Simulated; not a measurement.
# Al2Ag2Te4, r2SCAN: a self-consistent calculation at fixed positions

Program: an electronic-structure code (development build), plane waves with its own PAW datasets. The cell is strained, with displaced atoms. It was generated, and needn't be a real material.

## Input

Lengths are in Å, energies in eV and positions fractional. Keys for the starting density, mixing and convergence are left out.

```yaml
crystal:
  lattice:
    - [0.016559, 6.468869, 0.034541]
    - [6.460421, 0.016559, -0.012087]
    - [3.249845, 3.210263, -6.021267]
  atoms:
    - { symbol: Al, position: [0.545359, 0.497534, 0.992086] }
    - { symbol: Al, position: [0.222517, 0.735137, 0.576906] }
    - { symbol: Ag, position: [0.951043, 0.999975, 0.998166] }
    - { symbol: Ag, position: [0.747308, 0.272007, 0.483898] }
    - { symbol: Te, position: [0.385466, 0.408492, 0.729285] }
    - { symbol: Te, position: [0.577353, 0.081303, 0.31363] }
    - { symbol: Te, position: [0.916403, 0.871584, 0.761193] }
    - { symbol: Te, position: [0.105937, 0.624904, 0.263447] }
kpoints:
  mp_grid: { grid: [3, 3, 3], shift: [0.5, 0.5, 0.5] }
magnetization:
  spin_polarized: false
scf:
  occupations: { method: fermi_dirac }
  lower_state_search: "off"
hamiltonian:
  pseudopotentials: { kind: paw }
  xc: r2scan
basis:
  ecutwfc: 500
```

## Result

- Free energy: -44268.8035 eV per cell, -5533.6004 eV per atom (its zero depends on the PAW datasets)
- Energy extrapolated to zero smearing: -44268.8032 eV per cell
- Valence electrons: 108
- k-points at the start of the run: 14
- Spin: not polarised

Electrons near each atom are the smooth valence density's integral over a sphere (radii in Å: Al 1.40, Ag 1.40, Te 1.40). The spheres may overlap, only waves up to 11 Å⁻¹ are summed, and the values aren't ionic charges.

| Atom | Electrons |
|---|---|
| Al 1 | 1.68 |
| Al 2 | 2.35 |
| Ag 3 | 18.19 |
| Ag 4 | 18.13 |
| Te 5 | 14.24 |
| Te 6 | 14.23 |
| Te 7 | 14.44 |
| Te 8 | 14.10 |

Long-wave Fourier components of the smooth valence density, as the integral over the cell of the density times exp(-iG·r), in electrons:

| h k l | d, Å | Re | Im |
|---|---|---|---|
| 0 0 1 | 6.032 | -7.09 | 0.29 |
| 1 0 0 | 5.726 | 14.6 | 16.3 |
| 0 1 1 | 5.704 | 14.3 | 15.4 |
| 0 1 0 | 5.686 | 12.7 | -9.44 |
| 1 0 1 | 5.676 | 22.2 | -7.46 |
| 1 1 1 | 4.583 | -0.36 | 13.5 |
| 1 -1 0 | 4.559 | -1.19 | -1.58 |
| 1 1 0 | 3.658 | 27.7 | 43.9 |
| 1 -1 -1 | 3.655 | 34.0 | -37.2 |
| 1 1 2 | 3.641 | 21.9 | -37.5 |
| 1 -1 1 | 3.619 | 33.1 | 49.2 |
| 1 0 -1 | 3.432 | 15.8 | -10.7 |
| 0 1 2 | 3.420 | 16.7 | -10.2 |
| 0 1 -1 | 3.408 | 14.8 | 17.8 |

This state isn't known to be the ground state.
